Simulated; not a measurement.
# Tb2Hg2, PBE: a self-consistent calculation at fixed positions

Program: an electronic-structure code (development build), plane waves with its own PAW datasets. The cell is strained, with displaced atoms. It was generated, and needn't be a real material.

## Input

Lengths are in Å, energies in eV and positions fractional. Keys for the starting density, mixing and convergence are left out.

```yaml
crystal:
  lattice:
    - [3.764453, -0.015859, -3.714207]
    - [-0.017729, 3.807905, -0.001869]
    - [3.77745, -0.019598, 3.727204]
  atoms:
    - { symbol: Tb, position: [0.984646, 0.497728, 0.459973] }
    - { symbol: Tb, position: [0.492161, 0.501811, 0.988143] }
    - { symbol: Hg, position: [0.020351, 0.990646, 0.002293] }
    - { symbol: Hg, position: [0.506585, 0.970201, 0.509552] }
kpoints:
  mp_grid: { grid: [4, 5, 4], shift: [0.0, 0.0, 0.0] }
magnetization:
  spin_polarized: false
scf:
  occupations: { method: fermi_dirac }
  lower_state_search: "off"
hamiltonian:
  pseudopotentials: { kind: paw }
  xc: pbe
basis:
  ecutwfc: 420
```

## Result

- Free energy: -47506.6009 eV per cell, -11876.6502 eV per atom (its zero depends on the PAW datasets)
- Energy extrapolated to zero smearing: -47505.7697 eV per cell
- Valence electrons: 78
- k-points at the start of the run: 42
- Spin: not polarised

Electrons near each atom are the smooth valence density's integral over a sphere (radii in Å: Tb 1.40, Hg 1.40). The spheres may overlap, only waves up to 11 Å⁻¹ are summed, and the values aren't ionic charges.

| Atom | Electrons |
|---|---|
| Tb 1 | 16.85 |
| Tb 2 | 16.85 |
| Hg 3 | 18.67 |
| Hg 4 | 18.66 |

Long-wave Fourier components of the smooth valence density, as its integral over the cell times exp(-iG·r), in electrons:

| h k l | d, Å | Re | Im |
|---|---|---|---|
| 0 0 1 | 5.306 | 0.48 | -1.98 |
| 1 0 0 | 5.288 | -0.18 | -0.72 |
| 0 1 0 | 3.808 | 2.09 | 3.60 |
| 1 0 1 | 3.771 | 3.06 | -9.90 |
| 1 0 -1 | 3.721 | 2.42 | 1.04 |
| 0 1 -1 | 3.104 | 0.07 | -3.98 |
| 1 -1 0 | 3.099 | 0.13 | 0.28 |
| 0 1 1 | 3.083 | -0.30 | 1.31 |
| 1 1 0 | 3.081 | 0.17 | -3.60 |
| 1 -1 1 | 2.692 | 42.5 | -0.53 |
| 1 1 1 | 2.667 | 42.7 | 4.97 |
| 1 1 -1 | 2.663 | 43.1 | -0.20 |
| 1 -1 -1 | 2.660 | 42.9 | -5.71 |
| 0 0 2 | 2.653 | 41.8 | 4.99 |

This state isn't known to be the ground state.
